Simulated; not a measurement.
# Sc4Si8Rh4, r2SCAN: a self-consistent calculation at fixed positions

Program: an electronic-structure code (development build), plane waves with its own PAW datasets. The cell matches entry 2106278 of the Crystallography Open Database, at 0.973 times its volume per atom.

## Input

Lengths are in Å, energies in eV and positions fractional. Keys for the starting density, mixing and convergence are left out.

```yaml
crystal:
  lattice:
    - [6.23567123, 0.0, 0.0]
    - [0.0, 3.98896641, 0.0]
    - [0.0, 0.0, 9.43179959]
  atoms:
    - { symbol: Sc, position: [0.2385, 0.25, 0.3181] }
    - { symbol: Sc, position: [0.2615, 0.75, 0.8181] }
    - { symbol: Sc, position: [0.7385, 0.25, 0.1819] }
    - { symbol: Sc, position: [0.7615, 0.75, 0.6819] }
    - { symbol: Si, position: [0.2318, 0.25, 0.0282] }
    - { symbol: Si, position: [0.2682, 0.75, 0.5282] }
    - { symbol: Si, position: [0.7318, 0.25, 0.4718] }
    - { symbol: Si, position: [0.7682, 0.75, 0.9718] }
    - { symbol: Rh, position: [0.5832, 0.25, 0.9008] }
    - { symbol: Rh, position: [0.9168, 0.75, 0.4008] }
    - { symbol: Rh, position: [0.0832, 0.25, 0.5992] }
    - { symbol: Rh, position: [0.4168, 0.75, 0.0992] }
    - { symbol: Si, position: [0.9573, 0.25, 0.8413] }
    - { symbol: Si, position: [0.5427, 0.75, 0.3413] }
    - { symbol: Si, position: [0.4573, 0.25, 0.6587] }
    - { symbol: Si, position: [0.0427, 0.75, 0.1587] }
kpoints:
  mp_grid: { grid: [3, 5, 2], shift: [0.5, 0.5, 0.5] }
magnetization:
  spin_polarized: false
scf:
  occupations: { method: gaussian, width: 0.1364 }
  lower_state_search: "off"
hamiltonian:
  pseudopotentials: { kind: paw }
  xc: r2scan
basis:
  ecutwfc: 500
```

## Result

- Free energy: -39351.0543 eV per cell, -2459.4409 eV per atom (its zero depends on the PAW datasets)
- Energy extrapolated to zero smearing: -39351.0305 eV per cell
- Valence electrons: 144
- k-points at the start of the run: 6
- Spin: not polarised

Electrons near each atom are the smooth valence density's integral over a sphere (radii in Å: Sc 1.40, Si 1.40, Rh 1.40). The spheres may overlap, only waves up to 11 Å⁻¹ are summed, and the values aren't ionic charges.

| Atom | Electrons |
|---|---|
| Sc 1 | 9.73 |
| Sc 2 | 9.73 |
| Sc 3 | 9.73 |
| Sc 4 | 9.73 |
| Si 5 | 3.81 |
| Si 6 | 3.81 |
| Si 7 | 3.81 |
| Si 8 | 3.81 |
| Rh 9 | 16.75 |
| Rh 10 | 16.75 |
| Rh 11 | 16.75 |
| Rh 12 | 16.75 |
| Si 13 | 3.77 |
| Si 14 | 3.77 |
| Si 15 | 3.77 |
| Si 16 | 3.77 |

Long-wave Fourier components of the smooth valence density, as its integral over the cell times exp(-iG·r), in electrons:

| h k l | d, Å | Re | Im |
|---|---|---|---|
| 1 0 1 | 5.202 | -35.1 | 0.00 |
| 1 0 -1 | 5.202 | -35.1 | 0.00 |
| 0 0 2 | 4.716 | 0.45 | 0.00 |
| 1 0 2 | 3.761 | -5.39 | 0.00 |
| 1 0 -2 | 3.761 | 5.39 | 0.00 |
| 0 1 1 | 3.674 | 6.71 | 0.00 |
| 0 1 -1 | 3.674 | -6.71 | 0.00 |
| 1 1 1 | 3.165 | 25.0 | 0.00 |
| 1 1 -1 | 3.165 | 25.0 | 0.00 |
| 1 -1 1 | 3.165 | -25.0 | 0.00 |
| 1 -1 -1 | 3.165 | -25.0 | 0.00 |
| 2 0 0 | 3.118 | -4.08 | 0.00 |
| 2 0 1 | 2.960 | 16.3 | 0.00 |
| 2 0 -1 | 2.960 | -16.3 | 0.00 |

This state isn't known to be the ground state.
